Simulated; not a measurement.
# Mg4Pd4Yb4, a composed functional: a self-consistent calculation at fixed positions

Program: an electronic-structure code (development build), plane waves with its own PAW datasets. The cell is a known structure type with other elements put in, then strained and with its atoms displaced. It was generated, and needn't be a real material.

## Input

Lengths are in Å, energies in eV and positions fractional. Keys for the starting density, mixing and convergence are left out.

```yaml
crystal:
  lattice:
    - [7.06873, -0.015889, -0.178158]
    - [-0.00928, 4.109227, -0.013031]
    - [-0.204727, -0.02564, 8.068397]
  atoms:
    - { symbol: Mg, position: [0.165014, 0.252889, 0.055735] }
    - { symbol: Mg, position: [0.346369, 0.71904, 0.572148] }
    - { symbol: Mg, position: [0.682509, 0.213087, 0.431678] }
    - { symbol: Mg, position: [0.859863, 0.788663, 0.926895] }
    - { symbol: Pd, position: [0.252959, 0.265812, 0.373108] }
    - { symbol: Pd, position: [0.218765, 0.812781, 0.883627] }
    - { symbol: Pd, position: [0.795253, 0.30069, 0.109417] }
    - { symbol: Pd, position: [0.750917, 0.819201, 0.62827] }
    - { symbol: Yb, position: [0.025821, 0.258377, 0.695518] }
    - { symbol: Yb, position: [0.490067, 0.721647, 0.189092] }
    - { symbol: Yb, position: [0.542031, 0.296674, 0.840635] }
    - { symbol: Yb, position: [0.955656, 0.753636, 0.349802] }
kpoints:
  mp_grid: { grid: [3, 5, 3], shift: [0.5, 0.0, 0.0] }
magnetization:
  spin_polarized: false
scf:
  occupations: { method: fermi_dirac, width: 0.0135 }
  lower_state_search: standard
hamiltonian:
  pseudopotentials: { kind: paw }
  xc: { exchange: r2scan, correlation: pbe }
basis:
  ecutwfc: 500
```

## Result

- Free energy: -90865.2774 eV per cell, -7572.1065 eV per atom (its zero depends on the PAW datasets)
- Energy extrapolated to zero smearing: -90865.2754 eV per cell
- Valence electrons: 208
- k-points at the start of the run: 23
- Spin: not polarised

Electrons near each atom are the smooth valence density's integral over a sphere (radii in Å: Mg 1.40, Pd 1.40, Yb 1.40). The spheres may overlap, only waves up to 11 Å⁻¹ are summed, and the values aren't ionic charges.

| Atom | Electrons |
|---|---|
| Mg 1 | 9.36 |
| Mg 2 | 9.12 |
| Mg 3 | 9.32 |
| Mg 4 | 9.38 |
| Pd 5 | 17.42 |
| Pd 6 | 17.55 |
| Pd 7 | 17.52 |
| Pd 8 | 17.59 |
| Yb 9 | 22.21 |
| Yb 10 | 22.09 |
| Yb 11 | 22.12 |
| Yb 12 | 22.17 |

Long-wave Fourier components of the smooth valence density, as its integral over the cell times exp(-iG·r), in electrons:

| h k l | d, Å | Re | Im |
|---|---|---|---|
| 0 0 1 | 8.060 | 2.17 | 2.85 |
| 1 0 0 | 7.062 | 8.91 | 6.55 |
| 1 0 -1 | 5.450 | -14.9 | -6.66 |
| 1 0 1 | 5.183 | -14.3 | 3.98 |
| 0 1 0 | 4.109 | -1.78 | -1.31 |
| 0 0 2 | 4.030 | -17.7 | 11.3 |
| 0 1 -1 | 3.671 | -21.3 | -15.5 |
| 0 1 1 | 3.651 | 11.1 | 0.45 |
| 1 0 -2 | 3.579 | -17.7 | -3.30 |
| 1 -1 0 | 3.559 | 11.5 | 4.08 |
| 1 1 0 | 3.544 | 6.03 | -1.25 |
| 2 0 0 | 3.531 | 3.12 | 1.88 |
| 1 0 2 | 3.426 | 23.4 | 2.50 |
| 2 0 -1 | 3.296 | -15.7 | -7.63 |

This state isn't known to be the ground state.
